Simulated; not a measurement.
# YOs2Si2, HSE06: a self-consistent calculation at fixed positions

Program: an electronic-structure code (development build), plane waves with its own PAW datasets. The cell is strained, with displaced atoms. It was generated, and needn't be a real material.

## Input

Lengths are in Å, energies in eV and positions fractional. Keys for the starting density, mixing and convergence are left out.

```yaml
crystal:
  lattice:
    - [-0.040335, 4.241232, -0.008761]
    - [4.178272, -0.040335, 0.085902]
    - [1.968318, 2.110713, -4.9722]
  atoms:
    - { symbol: "Y", position: [0.028484, 0.013948, 0.007699] }
    - { symbol: Os, position: [0.788983, 0.23714, 0.527725], spin: 2.0 }
    - { symbol: Os, position: [0.278333, 0.767449, 0.457836], spin: 2.0 }
    - { symbol: Si, position: [0.340127, 0.394516, 0.297595] }
    - { symbol: Si, position: [0.623847, 0.633455, 0.736085] }
kpoints:
  mp_grid: { grid: [3, 3, 2], shift: [0, 0, 0] }
magnetization:
  spin_polarized: true
scf:
  occupations: { method: fermi_dirac }
hamiltonian:
  pseudopotentials: { kind: paw }
  xc: hse06
basis:
  ecutwfc: 420
```

## Result

The hybrid ran on the mesh above. Its free energy and density were then corrected to a 5×5×4 mesh, by adding the change that a PBE run showed between the two meshes.

- Free energy: -27897.4600 eV per cell, -5579.4920 eV per atom (its zero depends on the PAW datasets)
- Valence electrons: 51
- k-points at the start of the run: 10
- Spin: collinear
- Total spin moment of the cell: about 0.1 μB

Electrons near each atom are the smooth valence density's integral over a sphere (radii in Å: Y 1.40, Os 1.40, Si 1.40). The spheres may overlap, only waves up to 11 Å⁻¹ are summed, and the values aren't ionic charges. The spin moments are the program's own, from other spheres that don't overlap.

| Atom | Electrons | Spin moment, μB |
|---|---|---|
| Y 1 | 8.74 | 0.02 |
| Os 2 | 15.22 | 0.02 |
| Os 3 | 15.29 | 0.01 |
| Si 4 | 4.71 | 0.00 |
| Si 5 | 3.86 | 0.00 |

Long-wave Fourier components of the smooth valence density, as its integral over the cell times exp(-iG·r), in electrons:

| h k l | d, Å | Re | Im |
|---|---|---|---|
| 0 0 1 | 5.008 | -18.3 | -1.47 |
| 0 1 0 | 3.910 | 6.17 | -0.38 |
| 1 0 1 | 3.910 | -1.59 | -0.58 |
| 1 0 0 | 3.900 | 4.98 | -1.66 |
| 0 1 1 | 3.799 | 7.55 | -0.43 |
| 1 -1 0 | 3.004 | -10.5 | 3.66 |
| 1 1 1 | 2.947 | -10.6 | 1.46 |
| 0 1 -1 | 2.661 | 0.75 | 0.11 |
| 1 0 2 | 2.628 | 12.6 | -2.20 |
| 1 0 -1 | 2.619 | 8.28 | -1.03 |
| 1 -1 1 | 2.613 | 18.7 | -2.88 |
| 1 1 0 | 2.570 | 18.7 | -4.51 |
| 0 1 2 | 2.557 | 0.13 | -1.56 |
| 1 -1 -1 | 2.541 | 18.1 | -3.96 |

This state isn't known to be the ground state.
